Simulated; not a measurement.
# Ni2Pt2, a composed functional: a self-consistent calculation at fixed positions

Program: an electronic-structure code (development build), plane waves with its own PAW datasets. The cell is a known structure type with other elements put in, then strained and with its atoms displaced. It was generated, and needn't be a real material.

## Input

Lengths are in Å, energies in eV and positions fractional. Keys for the starting density, mixing and convergence are left out.

```yaml
crystal:
  lattice:
    - [1.780074, 3.004985, 0.025146]
    - [-1.737232, 2.98025, 0.04656]
    - [-0.029825, 0.057661, 4.800622]
  atoms:
    - { symbol: Ni, position: [0.987178, 0.990456, 0.000526] }
    - { symbol: Ni, position: [0.979183, 0.985276, 0.527873] }
    - { symbol: Pt, position: [0.358816, 0.286803, 0.262847] }
    - { symbol: Pt, position: [0.658005, 0.70886, 0.755724] }
kpoints:
  mp_grid: { grid: [4, 4, 2], shift: [0, 0, 0] }
magnetization:
  spin_polarized: false
scf:
  occupations: { method: fermi_dirac }
hamiltonian:
  pseudopotentials: { kind: paw }
  xc:
    exchange: pbe
    correlation: pbe
    exx: [{ coeff: 0.178, omega: 1.17 }, { coeff: 0.04 }]
basis:
  ecutwfc: 420
```

## Result

The hybrid ran on the mesh above. Its free energy and density were then corrected to a 6×6×4 mesh, by adding the change that a PBE run showed between the two meshes.

- Free energy: -36721.3297 eV per cell, -9180.3324 eV per atom (its zero depends on the PAW datasets)
- Valence electrons: 72
- k-points at the start of the run: 20
- Spin: not polarised

Electrons near each atom are the smooth valence density's integral over a sphere (radii in Å: Ni 1.38, Pt 1.40). The spheres may overlap, only waves up to 11 Å⁻¹ are summed, and the values aren't ionic charges.

| Atom | Electrons |
|---|---|
| Ni 1 | 18.79 |
| Ni 2 | 19.03 |
| Pt 3 | 17.30 |
| Pt 4 | 17.59 |

Long-wave Fourier components of the smooth valence density, as its integral over the cell times exp(-iG·r), in electrons:

| h k l | d, Å | Re | Im |
|---|---|---|---|
| 0 0 1 | 4.799 | -0.40 | 2.76 |
| 1 0 0 | 3.051 | 14.3 | 3.58 |
| 0 1 0 | 3.013 | 21.9 | 2.00 |
| 1 1 0 | 2.992 | 12.9 | 5.48 |
| 0 1 1 | 2.579 | -17.8 | 2.56 |
| 1 0 1 | 2.576 | -14.6 | 3.18 |
| 1 0 -1 | 2.573 | 15.7 | -2.67 |
| 1 1 1 | 2.567 | 14.2 | -0.30 |
| 0 1 -1 | 2.526 | 17.9 | -1.25 |
| 1 1 -1 | 2.512 | -12.6 | -3.27 |
| 0 0 2 | 2.400 | 6.50 | -2.24 |
| 0 1 2 | 1.898 | 22.9 | -2.34 |
| 1 1 2 | 1.894 | 26.7 | -0.99 |
| 1 0 2 | 1.887 | 26.7 | -2.62 |

This state isn't known to be the ground state.
